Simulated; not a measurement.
# CrSi11C12, PBE +U: a self-consistent calculation at fixed positions

Program: an electronic-structure code (development build), plane waves with its own PAW datasets. The cell is a crystal's, with a point defect. It was generated, and needn't be a real material.

## Input

Lengths are in Å, energies in eV and positions fractional. Keys for the starting density, mixing and convergence are left out.

```yaml
crystal:
  lattice:
    - [0.0, 4.36747855, 4.36747855]
    - [4.36747855, 0.0, 4.36747855]
    - [6.55121783, 6.55121783, 0.0]
  atoms:
    - { symbol: Cr, position: [0.0, 0.0, 0.0], spin: 4.0 }
    - { symbol: Si, position: [0.0, 0.0, 0.333333333] }
    - { symbol: Si, position: [0.0, 0.0, 0.666666667] }
    - { symbol: Si, position: [0.0, 0.5, 0.0] }
    - { symbol: Si, position: [0.0, 0.5, 0.333333333] }
    - { symbol: Si, position: [0.0, 0.5, 0.666666667] }
    - { symbol: Si, position: [0.5, 0.0, 0.0] }
    - { symbol: Si, position: [0.5, 0.0, 0.333333333] }
    - { symbol: Si, position: [0.5, 0.0, 0.666666667] }
    - { symbol: Si, position: [0.5, 0.5, 0.0] }
    - { symbol: Si, position: [0.5, 0.5, 0.333333333] }
    - { symbol: Si, position: [0.5, 0.5, 0.666666667] }
    - { symbol: C, position: [0.125, 0.125, 0.083333333] }
    - { symbol: C, position: [0.125, 0.125, 0.416666667] }
    - { symbol: C, position: [0.125, 0.125, 0.75] }
    - { symbol: C, position: [0.125, 0.625, 0.083333333] }
    - { symbol: C, position: [0.125, 0.625, 0.416666667] }
    - { symbol: C, position: [0.125, 0.625, 0.75] }
    - { symbol: C, position: [0.625, 0.125, 0.083333333] }
    - { symbol: C, position: [0.625, 0.125, 0.416666667] }
    - { symbol: C, position: [0.625, 0.125, 0.75] }
    - { symbol: C, position: [0.625, 0.625, 0.083333333] }
    - { symbol: C, position: [0.625, 0.625, 0.416666667] }
    - { symbol: C, position: [0.625, 0.625, 0.75] }
kpoints:
  mp_grid: { grid: [4, 4, 3], shift: [0.5, 0.5, 0.0] }
magnetization:
  spin_polarized: true
scf:
  occupations: { method: fermi_dirac }
hamiltonian:
  pseudopotentials: { kind: paw }
  xc: pbe
  hubbard:
    projectors: all-electron-ortho-atomic
    sites: [{ species: Cr, l: d, u_eff: 2.1 }]
basis:
  ecutwfc: 420
total_charge: -2
```

## Result

- Free energy: -13360.1561 eV per cell, -556.6732 eV per atom (its zero depends on the PAW datasets)
- Energy extrapolated to zero smearing: -13360.0983 eV per cell
- Valence electrons: 108
- k-points at the start of the run: 16
- Spin: collinear
- Total spin moment of the cell: about 3.2 μB

Electrons near each atom are the smooth valence density's integral over a sphere (radii in Å: Cr 1.40, Si 1.40, C 1.06). The spheres may overlap, only waves up to 11 Å⁻¹ are summed, and the values aren't ionic charges. The spin moments are the program's own, from other spheres that don't overlap.

| Atom | Electrons | Spin moment, μB |
|---|---|---|
| Cr 1 | 14.63 | 2.01 |
| Si 2 | 4.58 | 0.01 |
| Si 3 | 4.59 | 0.01 |
| Si 4 | 4.58 | 0.02 |
| Si 5 | 4.58 | 0.01 |
| Si 6 | 4.59 | 0.01 |
| Si 7 | 4.58 | 0.02 |
| Si 8 | 4.58 | 0.01 |
| Si 9 | 4.59 | 0.01 |
| Si 10 | 4.58 | 0.02 |
| Si 11 | 4.57 | 0.00 |
| Si 12 | 4.58 | 0.00 |
| C 13 | 4.27 | -0.04 |
| C 14 | 4.28 | 0.01 |
| C 15 | 4.27 | -0.04 |
| C 16 | 4.27 | -0.04 |
| C 17 | 4.28 | 0.01 |
| C 18 | 4.28 | 0.00 |
| C 19 | 4.27 | -0.04 |
| C 20 | 4.28 | 0.01 |
| C 21 | 4.28 | 0.00 |
| C 22 | 4.28 | 0.01 |
| C 23 | 4.28 | 0.00 |
| C 24 | 4.27 | 0.00 |

Eigenvalues of the Hubbard occupation matrices (spin up; spin down):

- Cr 1 3d: 0.57 0.65 0.65 0.96 0.96; 0.08 0.08 0.30 0.30 0.31

Long-wave Fourier components of the smooth valence density, as its integral over the cell times exp(-iG·r), in electrons:

| h k l | d, Å | Re | Im |
|---|---|---|---|
| 0 0 1 | 7.565 | 9.86 | -0.02 |
| 1 1 1 | 5.349 | 9.55 | 0.03 |
| 0 1 1 | 5.043 | 9.45 | 0.00 |
| 1 0 1 | 5.043 | 9.45 | 0.00 |
| 0 1 0 | 5.043 | 9.51 | -0.07 |
| 1 0 0 | 5.043 | 9.51 | -0.07 |
| 1 1 2 | 4.367 | 9.27 | 0.06 |
| 1 1 0 | 4.367 | 9.21 | -0.01 |
| 0 0 2 | 3.782 | 9.02 | -0.12 |
| 0 1 2 | 3.669 | 8.85 | 0.00 |
| 1 0 2 | 3.669 | 8.85 | 0.00 |
| 1 0 -1 | 3.669 | 8.92 | -0.02 |
| 0 1 -1 | 3.669 | 8.92 | -0.02 |
| 1 1 3 | 3.088 | 8.49 | 0.01 |

This state isn't known to be the ground state.
